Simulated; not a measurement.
# Ir2Si2Er, r2SCAN: a self-consistent calculation at fixed positions

Program: an electronic-structure code (development build), plane waves with its own PAW datasets. The cell is a known structure type with other elements put in, then strained and with its atoms displaced. It was generated, and needn't be a real material.

## Input

Lengths are in Å, energies in eV and positions fractional. Keys for the starting density, mixing and convergence are left out.

```yaml
crystal:
  lattice:
    - [-0.009031, 4.242488, -0.006879]
    - [4.180265, -0.009031, 0.000715]
    - [2.084772, 2.124863, -5.008129]
  atoms:
    - { symbol: Ir, position: [0.760464, 0.256756, 0.49227] }
    - { symbol: Ir, position: [0.246912, 0.753204, 0.499881] }
    - { symbol: Si, position: [0.376562, 0.375921, 0.257369] }
    - { symbol: Si, position: [0.626551, 0.620595, 0.748156] }
    - { symbol: Er, position: [0.988789, 0.004025, 0.00355] }
kpoints:
  mp_grid: { grid: [5, 5, 4], shift: [0.5, 0.0, 0.5] }
magnetization:
  spin_polarized: false
scf:
  occupations: { method: fermi_dirac }
  lower_state_search: standard
hamiltonian:
  pseudopotentials: { kind: paw }
  xc: r2scan
basis:
  ecutwfc: 500
```

## Result

- Free energy: -37277.6296 eV per cell, -7455.5259 eV per atom (its zero depends on the PAW datasets)
- Energy extrapolated to zero smearing: -37277.4386 eV per cell
- Valence electrons: 64
- k-points at the start of the run: 50
- Spin: not polarised

Electrons near each atom are the smooth valence density's integral over a sphere (radii in Å: Ir 1.40, Si 1.40, Er 1.40). The spheres may overlap, only waves up to 11 Å⁻¹ are summed, and the values aren't ionic charges.

| Atom | Electrons |
|---|---|
| Ir 1 | 16.16 |
| Ir 2 | 16.16 |
| Si 3 | 3.87 |
| Si 4 | 3.76 |
| Er 5 | 19.91 |

Long-wave Fourier components of the smooth valence density, as its integral over the cell times exp(-iG·r), in electrons:

| h k l | d, Å | Re | Im |
|---|---|---|---|
| 0 0 1 | 5.005 | -9.50 | -1.10 |
| 1 0 1 | 3.911 | 13.7 | 0.89 |
| 1 0 0 | 3.902 | 15.1 | 1.19 |
| 0 1 0 | 3.858 | 13.7 | -0.45 |
| 0 1 1 | 3.857 | 13.9 | -0.78 |
| 1 -1 0 | 2.984 | -3.41 | 1.18 |
| 1 1 1 | 2.971 | -3.32 | 0.89 |
| 1 0 2 | 2.627 | 14.1 | 0.30 |
| 1 0 -1 | 2.619 | 13.0 | 1.29 |
| 0 1 -1 | 2.608 | 14.7 | -0.05 |
| 0 1 2 | 2.607 | 14.7 | -0.93 |
| 1 -1 1 | 2.566 | 29.6 | 1.50 |
| 1 -1 -1 | 2.560 | 29.4 | 1.26 |
| 1 1 2 | 2.557 | 29.5 | -0.08 |

This state isn't known to be the ground state.
